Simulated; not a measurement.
# H8Cl2N4Pd, PBE: a self-consistent calculation at fixed positions

Program: an electronic-structure code (development build), plane waves with its own PAW datasets. The cell is a known structure type with other elements put in, then strained and with its atoms displaced. It was generated, and needn't be a real material.

## Input

Lengths are in Å, energies in eV and positions fractional. Keys for the starting density, mixing and convergence are left out.

```yaml
crystal:
  lattice:
    - [4.44012, 4.045705, 0.032374]
    - [4.367564, -3.963347, 0.209725]
    - [0.976195, 0.099236, -4.03221]
  atoms:
    - { symbol: H, position: [0.324875, 0.998872, 0.463442] }
    - { symbol: H, position: [0.001815, 0.676062, 0.540013] }
    - { symbol: H, position: [0.677041, 0.000659, 0.533039] }
    - { symbol: H, position: [0.99744, 0.328932, 0.463262] }
    - { symbol: Cl, position: [0.288041, 0.286256, 0.995794] }
    - { symbol: Cl, position: [0.714813, 0.716198, 0.001453] }
    - { symbol: "N", position: [0.242081, 0.854806, 0.620928] }
    - { symbol: "N", position: [0.145293, 0.762309, 0.381689] }
    - { symbol: "N", position: [0.757927, 0.147519, 0.380097] }
    - { symbol: "N", position: [0.855993, 0.236778, 0.623873] }
    - { symbol: H, position: [0.385774, 0.732806, 0.668029] }
    - { symbol: H, position: [0.264043, 0.616687, 0.32669] }
    - { symbol: H, position: [0.620186, 0.264201, 0.331079] }
    - { symbol: H, position: [0.73419, 0.387546, 0.66976] }
    - { symbol: Pd, position: [0.999309, 0.001529, 0.999826] }
kpoints:
  mp_grid: { grid: [3, 3, 5], shift: [0.0, 0.5, 0.0] }
magnetization:
  spin_polarized: false
scf:
  occupations: { method: fermi_dirac }
  lower_state_search: "off"
hamiltonian:
  pseudopotentials: { kind: paw }
  xc: pbe
basis:
  ecutwfc: 420
```

## Result

- Free energy: -10796.5786 eV per cell, -719.7719 eV per atom (its zero depends on the PAW datasets)
- Energy extrapolated to zero smearing: -10796.5018 eV per cell
- Valence electrons: 60
- k-points at the start of the run: 23
- Spin: not polarised

Electrons near each atom are the smooth valence density's integral over a sphere (radii in Å: H 0.66, Cl 1.28, N 1.02, Pd 1.40). The spheres may overlap, only waves up to 11 Å⁻¹ are summed, and the values aren't ionic charges.

| Atom | Electrons |
|---|---|
| H 1 | 0.82 |
| H 2 | 0.82 |
| H 3 | 0.82 |
| H 4 | 0.80 |
| Cl 5 | 6.22 |
| Cl 6 | 6.22 |
| N 7 | 5.39 |
| N 8 | 5.39 |
| N 9 | 5.41 |
| N 10 | 5.35 |
| H 11 | 0.82 |
| H 12 | 0.85 |
| H 13 | 0.88 |
| H 14 | 0.81 |
| Pd 15 | 17.36 |

Long-wave Fourier components of the smooth valence density, as its integral over the cell times exp(-iG·r), in electrons:

| h k l | d, Å | Re | Im |
|---|---|---|---|
| 1 0 0 | 5.887 | 18.7 | 0.09 |
| 0 1 0 | 5.840 | 18.9 | -0.14 |
| 1 1 0 | 4.309 | 19.5 | 0.02 |
| 0 0 1 | 4.054 | 8.38 | 0.21 |
| 1 -1 0 | 4.001 | 8.71 | 0.17 |
| 1 0 1 | 3.651 | 7.98 | 0.19 |
| 0 1 1 | 3.514 | 7.86 | -0.15 |
| 1 1 1 | 3.317 | 3.41 | 0.03 |
| 0 1 -1 | 3.173 | 6.22 | -0.18 |
| 1 0 -1 | 3.095 | 6.21 | 0.05 |
| 2 0 0 | 2.944 | -3.43 | 0.21 |
| 0 2 0 | 2.920 | -3.48 | -0.14 |
| 1 -1 1 | 2.914 | 26.6 | 0.29 |
| 1 -1 -1 | 2.786 | 25.6 | 0.11 |

This state isn't known to be the ground state.
